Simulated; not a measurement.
# Ce4Sb4Au4, PBE: a self-consistent calculation at fixed positions

Program: an electronic-structure code (development build), plane waves with its own PAW datasets. The cell matches entry 4123311 of the Crystallography Open Database, at 1.002 times its volume per atom.

## Input

Lengths are in Å, energies in eV and positions fractional. Keys for the starting density, mixing and convergence are left out.

```yaml
crystal:
  lattice:
    - [4.617205, 0.0, 0.0]
    - [-2.308598, 3.99862, 0.0]
    - [0.0, 0.0, 16.646247]
  atoms:
    - { symbol: Ce, position: [0.0, 0.0, 0.0] }
    - { symbol: Ce, position: [0.0, 0.0, 0.5] }
    - { symbol: Sb, position: [0.33333, 0.66667, 0.11244] }
    - { symbol: Sb, position: [0.66667, 0.33333, 0.61244] }
    - { symbol: Sb, position: [0.33333, 0.66667, 0.38756] }
    - { symbol: Sb, position: [0.66667, 0.33333, 0.88756] }
    - { symbol: Au, position: [0.66667, 0.33333, 0.15846] }
    - { symbol: Au, position: [0.33333, 0.66667, 0.65846] }
    - { symbol: Au, position: [0.66667, 0.33333, 0.34154] }
    - { symbol: Au, position: [0.33333, 0.66667, 0.84154] }
    - { symbol: Ce, position: [0.0, 0.0, 0.25] }
    - { symbol: Ce, position: [0.0, 0.0, 0.75] }
kpoints:
  mp_grid: { grid: [5, 5, 1], shift: [0.0, 0.0, 0.5] }
magnetization:
  spin_polarized: false
scf:
  occupations: { method: fermi_dirac }
  lower_state_search: "off"
hamiltonian:
  pseudopotentials: { kind: paw }
  xc: pbe
basis:
  ecutwfc: 420
```

## Result

- Free energy: -104847.6392 eV per cell, -8737.3033 eV per atom (its zero depends on the PAW datasets)
- Energy extrapolated to zero smearing: -104847.0776 eV per cell
- Valence electrons: 184
- k-points at the start of the run: 5
- Spin: not polarised

Electrons near each atom are the smooth valence density's integral over a sphere (radii in Å: Ce 1.40, Sb 1.40, Au 1.40). The spheres may overlap, only waves up to 11 Å⁻¹ are summed, and the values aren't ionic charges.

| Atom | Electrons |
|---|---|
| Ce 1 | 9.29 |
| Ce 2 | 9.29 |
| Sb 3 | 13.24 |
| Sb 4 | 13.24 |
| Sb 5 | 13.24 |
| Sb 6 | 13.24 |
| Au 7 | 17.96 |
| Au 8 | 17.96 |
| Au 9 | 17.96 |
| Au 10 | 17.96 |
| Ce 11 | 9.33 |
| Ce 12 | 9.33 |

Long-wave Fourier components of the smooth valence density, as its integral over the cell times exp(-iG·r), in electrons:

| h k l | d, Å | Re | Im |
|---|---|---|---|
| 0 0 2 | 8.323 | -20.4 | 0.00 |
| 0 0 4 | 4.162 | -53.0 | 0.00 |
| 0 1 0 | 3.999 | -23.7 | 0.00 |
| 1 0 0 | 3.999 | -23.7 | 0.00 |
| 1 -1 0 | 3.999 | -23.7 | 0.00 |
| 0 1 1 | 3.888 | -17.0 | 0.00 |
| 0 1 -1 | 3.888 | 17.0 | 0.00 |
| 1 0 1 | 3.888 | 17.0 | 0.00 |
| 1 0 -1 | 3.888 | -17.0 | 0.00 |
| 1 -1 1 | 3.888 | -17.0 | 0.00 |
| 1 -1 -1 | 3.888 | 17.0 | 0.00 |
| 0 1 2 | 3.604 | 7.73 | 0.00 |
| 0 1 -2 | 3.604 | 7.73 | 0.00 |
| 1 0 2 | 3.604 | 7.73 | 0.00 |

This state isn't known to be the ground state.
